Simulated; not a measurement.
# CsF3Al, r2SCAN: a self-consistent calculation at fixed positions

Program: an electronic-structure code (development build), plane waves with its own PAW datasets. The cell is a known structure type with other elements put in, then strained and with its atoms displaced. It was generated, and needn't be a real material.

## Input

Lengths are in Å, energies in eV and positions fractional. Keys for the starting density, mixing and convergence are left out.

```yaml
crystal:
  lattice:
    - [4.519187, 0.031654, 0.005364]
    - [0.031654, 4.560224, 0.083005]
    - [0.005364, 0.083005, 4.507405]
  atoms:
    - { symbol: Cs, position: [0.501622, 0.474304, 0.505189] }
    - { symbol: F, position: [0.494531, 0.996343, 0.005252] }
    - { symbol: F, position: [0.988473, 0.496831, 0.010426] }
    - { symbol: F, position: [0.98724, 0.007956, 0.503179] }
    - { symbol: Al, position: [0.996939, 0.996604, 0.002433] }
kpoints:
  mp_grid: { grid: [4, 4, 4], shift: [0.5, 0.5, 0.0] }
magnetization:
  spin_polarized: false
scf:
  occupations: { method: gaussian, width: 0.1765 }
  lower_state_search: "off"
hamiltonian:
  pseudopotentials: { kind: paw }
  xc: r2scan
basis:
  ecutwfc: 500
```

## Result

- Free energy: -8659.7817 eV per cell, -1731.9563 eV per atom (its zero depends on the PAW datasets)
- Energy extrapolated to zero smearing: -8659.7668 eV per cell
- Valence electrons: 33
- k-points at the start of the run: 32
- Spin: not polarised

Electrons near each atom are the smooth valence density's integral over a sphere (radii in Å: Cs 1.40, F 0.96, Al 1.40). The spheres may overlap, only waves up to 11 Å⁻¹ are summed, and the values aren't ionic charges.

| Atom | Electrons |
|---|---|
| Cs 1 | 6.70 |
| F 2 | 6.68 |
| F 3 | 6.68 |
| F 4 | 6.68 |
| Al 5 | 1.61 |

Long-wave Fourier components of the smooth valence density, as its integral over the cell times exp(-iG·r), in electrons:

| h k l | d, Å | Re | Im |
|---|---|---|---|
| 0 1 0 | 4.558 | 2.29 | -1.14 |
| 1 0 0 | 4.519 | 2.22 | 0.83 |
| 0 0 1 | 4.505 | 2.25 | -0.35 |
| 0 1 1 | 3.264 | -1.76 | 1.06 |
| 1 1 0 | 3.231 | -1.81 | -0.15 |
| 1 0 1 | 3.194 | -1.85 | -0.45 |
| 1 0 -1 | 3.187 | -1.88 | -0.08 |
| 1 -1 0 | 3.187 | -1.96 | -0.20 |
| 0 1 -1 | 3.147 | -1.98 | 0.65 |
| 1 1 1 | 2.660 | -17.4 | -0.57 |
| 1 -1 -1 | 2.632 | -17.2 | -1.29 |
| 1 1 -1 | 2.592 | -16.9 | -1.87 |
| 1 -1 1 | 2.573 | -16.8 | 0.03 |
| 0 2 0 | 2.279 | 14.9 | 0.35 |

This state isn't known to be the ground state.
